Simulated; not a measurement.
# Pt2Cu2O2S2, a composed functional: a self-consistent calculation at fixed positions

Program: an electronic-structure code (development build), plane waves with its own PAW datasets. The cell is a known structure type with other elements put in, at an estimated volume. It was generated, and needn't be a real material.

## Input

Lengths are in Å, energies in eV and positions fractional. Keys for the starting density, mixing and convergence are left out.

```yaml
crystal:
  lattice:
    - [3.62463557, 0.0, 0.0]
    - [0.0, 3.62463557, 0.0]
    - [0.0, 0.0, 7.79394647]
  atoms:
    - { symbol: Pt, position: [0.25, 0.25, 0.1444] }
    - { symbol: Pt, position: [0.75, 0.75, 0.8556] }
    - { symbol: Cu, position: [0.25, 0.75, 0.5] }
    - { symbol: Cu, position: [0.75, 0.25, 0.5] }
    - { symbol: O, position: [0.25, 0.75, 0.0] }
    - { symbol: O, position: [0.75, 0.25, 0.0] }
    - { symbol: S, position: [0.25, 0.25, 0.666] }
    - { symbol: S, position: [0.75, 0.75, 0.334] }
kpoints:
  mp_grid: { grid: [5, 5, 3], shift: [0.0, 0.0, 0.5] }
magnetization:
  spin_polarized: false
scf:
  occupations: { method: fermi_dirac }
  lower_state_search: "off"
hamiltonian:
  pseudopotentials: { kind: paw }
  xc: { exchange: slater, correlation: pbe }
basis:
  ecutwfc: 420
```

## Result

- Free energy: -40149.7160 eV per cell, -5018.7145 eV per atom (its zero depends on the PAW datasets)
- Energy extrapolated to zero smearing: -40149.6143 eV per cell
- Valence electrons: 98
- k-points at the start of the run: 12
- Spin: not polarised

Electrons near each atom are the smooth valence density's integral over a sphere (radii in Å: Pt 1.40, Cu 1.40, O 0.95, S 1.32). The spheres may overlap, only waves up to 11 Å⁻¹ are summed, and the values aren't ionic charges.

| Atom | Electrons |
|---|---|
| Pt 1 | 16.87 |
| Pt 2 | 16.87 |
| Cu 3 | 19.31 |
| Cu 4 | 19.31 |
| O 5 | 5.50 |
| O 6 | 5.50 |
| S 7 | 5.52 |
| S 8 | 5.52 |

Long-wave Fourier components of the smooth valence density, as its integral over the cell times exp(-iG·r), in electrons:

| h k l | d, Å | Re | Im |
|---|---|---|---|
| 0 0 1 | 7.794 | -9.78 | 0.00 |
| 0 0 2 | 3.897 | 31.9 | 0.00 |
| 0 1 1 | 3.287 | -13.2 | 0.00 |
| 0 1 -1 | 3.287 | 13.2 | 0.00 |
| 1 0 1 | 3.287 | -13.2 | 0.00 |
| 1 0 -1 | 3.287 | 13.2 | 0.00 |
| 0 1 2 | 2.654 | -21.8 | 0.00 |
| 0 1 -2 | 2.654 | 21.8 | 0.00 |
| 1 0 2 | 2.654 | -21.8 | 0.00 |
| 1 0 -2 | 2.654 | 21.8 | 0.00 |
| 0 0 3 | 2.598 | -32.4 | 0.00 |
| 1 1 0 | 2.563 | 12.4 | 0.00 |
| 1 -1 0 | 2.563 | -12.4 | 0.00 |
| 1 1 1 | 2.435 | -27.7 | 0.00 |

This state isn't known to be the ground state.
